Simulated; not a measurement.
# Pd2Cl2, HSE06: a self-consistent calculation at fixed positions

Program: an electronic-structure code (development build), plane waves with its own PAW datasets. The cell is a known structure type with other elements put in, at an estimated volume. It was generated, and needn't be a real material.

## Input

Lengths are in Å, energies in eV and positions fractional. Keys for the starting density, mixing and convergence are left out.

```yaml
crystal:
  lattice:
    - [0.0, 4.162852, 0.0]
    - [4.162852, 0.0, 0.0]
    - [2.081426, 2.081426, -4.968566]
  atoms:
    - { symbol: Pd, position: [0.116, 0.116, 0.768] }
    - { symbol: Pd, position: [0.884, 0.884, 0.232] }
    - { symbol: Cl, position: [0.347, 0.347, 0.306] }
    - { symbol: Cl, position: [0.653, 0.653, 0.694] }
kpoints:
  mp_grid: { grid: [3, 3, 3], shift: [0, 0, 0] }
magnetization:
  spin_polarized: false
scf:
  occupations: { method: fermi_dirac, width: 0.0523 }
hamiltonian:
  pseudopotentials: { kind: paw }
  xc: hse06
basis:
  ecutwfc: 420
```

## Result

The hybrid ran on the mesh above. Its free energy and density were then corrected to a 5×5×4 mesh, by adding the change that a PBE run showed between the two meshes.

- Free energy: -16110.1212 eV per cell, -4027.5303 eV per atom (its zero depends on the PAW datasets)
- Valence electrons: 50
- k-points at the start of the run: 6
- Spin: not polarised

Electrons near each atom are the smooth valence density's integral over a sphere (radii in Å: Pd 1.40, Cl 1.28). The spheres may overlap, only waves up to 11 Å⁻¹ are summed, and the values aren't ionic charges.

| Atom | Electrons |
|---|---|
| Pd 1 | 17.21 |
| Pd 2 | 17.21 |
| Cl 3 | 6.24 |
| Cl 4 | 6.24 |

Long-wave Fourier components of the smooth valence density, as its integral over the cell times exp(-iG·r), in electrons:

| h k l | d, Å | Re | Im |
|---|---|---|---|
| 0 0 1 | 4.969 | -0.36 | 0.00 |
| 0 1 0 | 3.840 | 15.1 | 0.00 |
| 0 1 1 | 3.840 | 15.1 | 0.00 |
| 1 0 0 | 3.840 | 15.1 | 0.00 |
| 1 0 1 | 3.840 | 15.1 | 0.00 |
| 1 1 1 | 2.944 | 29.8 | 0.00 |
| 1 -1 0 | 2.944 | 29.8 | 0.00 |
| 0 1 2 | 2.592 | -6.54 | 0.00 |
| 0 1 -1 | 2.592 | -6.54 | 0.00 |
| 1 0 2 | 2.592 | -6.54 | 0.00 |
| 1 0 -1 | 2.592 | -6.54 | 0.00 |
| 1 1 0 | 2.533 | 0.53 | 0.00 |
| 1 1 2 | 2.533 | 0.53 | 0.00 |
| 1 -1 1 | 2.533 | 0.53 | 0.00 |

This state isn't known to be the ground state.
